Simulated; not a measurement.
# CdCrF6, PBE: a self-consistent calculation at fixed positions

Program: an electronic-structure code (development build), plane waves with its own PAW datasets. The cell matches entry 1525283 of the Crystallography Open Database, at 1.032 times its volume per atom.

## Input

Lengths are in Å, energies in eV and positions fractional. Keys for the starting density, mixing and convergence are left out.

```yaml
crystal:
  lattice:
    - [2.597435, 4.498888, 0.0]
    - [-2.597435, 4.498888, 0.0]
    - [0.0, -2.999259, 4.741753]
  atoms:
    - { symbol: Cd, position: [0.5, 0.5, 0.5] }
    - { symbol: Cr, position: [0.0, 0.0, 0.0] }
    - { symbol: F, position: [0.22, 0.63, 0.775] }
    - { symbol: F, position: [0.925, 0.22, 0.775] }
    - { symbol: F, position: [0.63, 0.925, 0.775] }
    - { symbol: F, position: [0.78, 0.37, 0.225] }
    - { symbol: F, position: [0.075, 0.78, 0.225] }
    - { symbol: F, position: [0.37, 0.075, 0.225] }
kpoints:
  mp_grid: { grid: [4, 4, 4], shift: [0.0, 0.0, 0.0] }
magnetization:
  spin_polarized: false
scf:
  occupations: { method: fermi_dirac }
  lower_state_search: "off"
hamiltonian:
  pseudopotentials: { kind: paw }
  xc: pbe
basis:
  ecutwfc: 420
```

## Result

- Free energy: -16483.8931 eV per cell, -2060.4866 eV per atom (its zero depends on the PAW datasets)
- Energy extrapolated to zero smearing: -16483.7117 eV per cell
- Valence electrons: 76
- k-points at the start of the run: 14
- Spin: not polarised

Electrons near each atom are the smooth valence density's integral over a sphere (radii in Å: Cd 1.40, Cr 1.40, F 0.96). The spheres may overlap, only waves up to 11 Å⁻¹ are summed, and the values aren't ionic charges.

| Atom | Electrons |
|---|---|
| Cd 1 | 18.52 |
| Cr 2 | 14.68 |
| F 3 | 6.69 |
| F 4 | 6.69 |
| F 5 | 6.69 |
| F 6 | 6.69 |
| F 7 | 6.69 |
| F 8 | 6.69 |

Long-wave Fourier components of the smooth valence density, as its integral over the cell times exp(-iG·r), in electrons:

| h k l | d, Å | Re | Im |
|---|---|---|---|
| 0 0 1 | 4.742 | 0.79 | 0.00 |
| 1 1 -1 | 4.290 | -0.16 | 0.00 |
| 0 1 0 | 4.290 | -0.16 | 0.00 |
| 1 0 0 | 4.290 | -0.16 | 0.00 |
| 1 1 0 | 3.802 | 28.6 | 0.00 |
| 0 1 -1 | 3.802 | 28.6 | 0.00 |
| 1 0 -1 | 3.802 | 28.6 | 0.00 |
| 0 1 1 | 2.790 | 20.0 | 0.00 |
| 1 0 1 | 2.790 | 20.0 | 0.00 |
| 1 1 -2 | 2.790 | 20.0 | 0.00 |
| 1 2 -1 | 2.597 | 6.42 | 0.00 |
| 2 1 -1 | 2.597 | 6.42 | 0.00 |
| 1 -1 0 | 2.597 | 6.42 | 0.00 |
| 0 1 -2 | 2.405 | -6.58 | 0.00 |

This state isn't known to be the ground state.
